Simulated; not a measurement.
# O8Au6As2, a composed functional: a self-consistent calculation at fixed positions

Program: an electronic-structure code (development build), plane waves with its own PAW datasets. The cell is a known structure type with other elements put in, then strained and with its atoms displaced. It was generated, and needn't be a real material.

## Input

Lengths are in Å, energies in eV and positions fractional. Keys for the starting density, mixing and convergence are left out.

```yaml
crystal:
  lattice:
    - [5.976275, -0.008548, 0.000453]
    - [-0.008548, 5.969188, -0.000196]
    - [0.000453, -0.000196, 5.964509]
  atoms:
    - { symbol: O, position: [0.377442, 0.338348, 0.350222] }
    - { symbol: O, position: [0.857112, 0.146008, 0.157734] }
    - { symbol: O, position: [0.655627, 0.672157, 0.332977] }
    - { symbol: O, position: [0.145964, 0.843946, 0.151912] }
    - { symbol: O, position: [0.352144, 0.646138, 0.658721] }
    - { symbol: O, position: [0.855139, 0.859178, 0.83328] }
    - { symbol: O, position: [0.652217, 0.334805, 0.639945] }
    - { symbol: O, position: [0.140316, 0.143064, 0.876682] }
    - { symbol: Au, position: [0.485872, 0.232843, 0.985437] }
    - { symbol: Au, position: [0.749966, 0.009721, 0.486059] }
    - { symbol: Au, position: [0.496142, 0.761502, 0.987484] }
    - { symbol: Au, position: [0.247528, 0.988589, 0.494011] }
    - { symbol: Au, position: [0.991199, 0.492697, 0.253257] }
    - { symbol: Au, position: [0.998062, 0.49697, 0.734348] }
    - { symbol: As, position: [0.001957, 0.997614, 0.997165] }
    - { symbol: As, position: [0.498493, 0.495836, 0.490119] }
kpoints:
  mp_grid: { grid: [3, 3, 3], shift: [0.5, 0.5, 0.5] }
magnetization:
  spin_polarized: false
scf:
  occupations: { method: cold, width: 0.1702 }
  lower_state_search: "off"
hamiltonian:
  pseudopotentials: { kind: paw }
  xc: { exchange: { pbe: 0.57, slater: 0.43 }, correlation: lda }
basis:
  ecutwfc: 420
```

## Result

- Free energy: -92670.6896 eV per cell, -5791.9181 eV per atom (its zero depends on the PAW datasets)
- Energy extrapolated to zero smearing: -92670.7022 eV per cell
- Valence electrons: 192
- k-points at the start of the run: 14
- Spin: not polarised

Electrons near each atom are the smooth valence density's integral over a sphere (radii in Å: O 0.95, Au 1.40, As 1.40). The spheres may overlap, only waves up to 11 Å⁻¹ are summed, and the values aren't ionic charges.

| Atom | Electrons |
|---|---|
| O 1 | 6.16 |
| O 2 | 5.94 |
| O 3 | 5.76 |
| O 4 | 5.94 |
| O 5 | 5.86 |
| O 6 | 5.94 |
| O 7 | 5.88 |
| O 8 | 6.34 |
| Au 9 | 17.72 |
| Au 10 | 17.76 |
| Au 11 | 17.73 |
| Au 12 | 17.69 |
| Au 13 | 17.70 |
| Au 14 | 17.69 |
| As 15 | 20.08 |
| As 16 | 18.71 |

Long-wave Fourier components of the smooth valence density, as its integral over the cell times exp(-iG·r), in electrons:

| h k l | d, Å | Re | Im |
|---|---|---|---|
| 1 0 0 | 5.976 | 0.50 | -0.20 |
| 0 1 0 | 5.969 | 4.68 | -1.05 |
| 0 0 1 | 5.965 | -1.54 | -0.76 |
| 1 -1 0 | 4.229 | 4.67 | -0.79 |
| 1 0 1 | 4.222 | 8.69 | -4.25 |
| 1 0 -1 | 4.221 | 5.10 | -1.90 |
| 0 1 -1 | 4.219 | 12.5 | 1.52 |
| 0 1 1 | 4.219 | 11.6 | -0.11 |
| 1 1 0 | 4.217 | 7.51 | -0.56 |
| 1 -1 1 | 3.450 | 2.39 | -0.45 |
| 1 -1 -1 | 3.450 | 3.16 | 1.83 |
| 1 1 1 | 3.444 | -4.43 | -2.32 |
| 1 1 -1 | 3.443 | -2.10 | -2.39 |
| 2 0 0 | 2.988 | 34.8 | 4.15 |

This state isn't known to be the ground state.
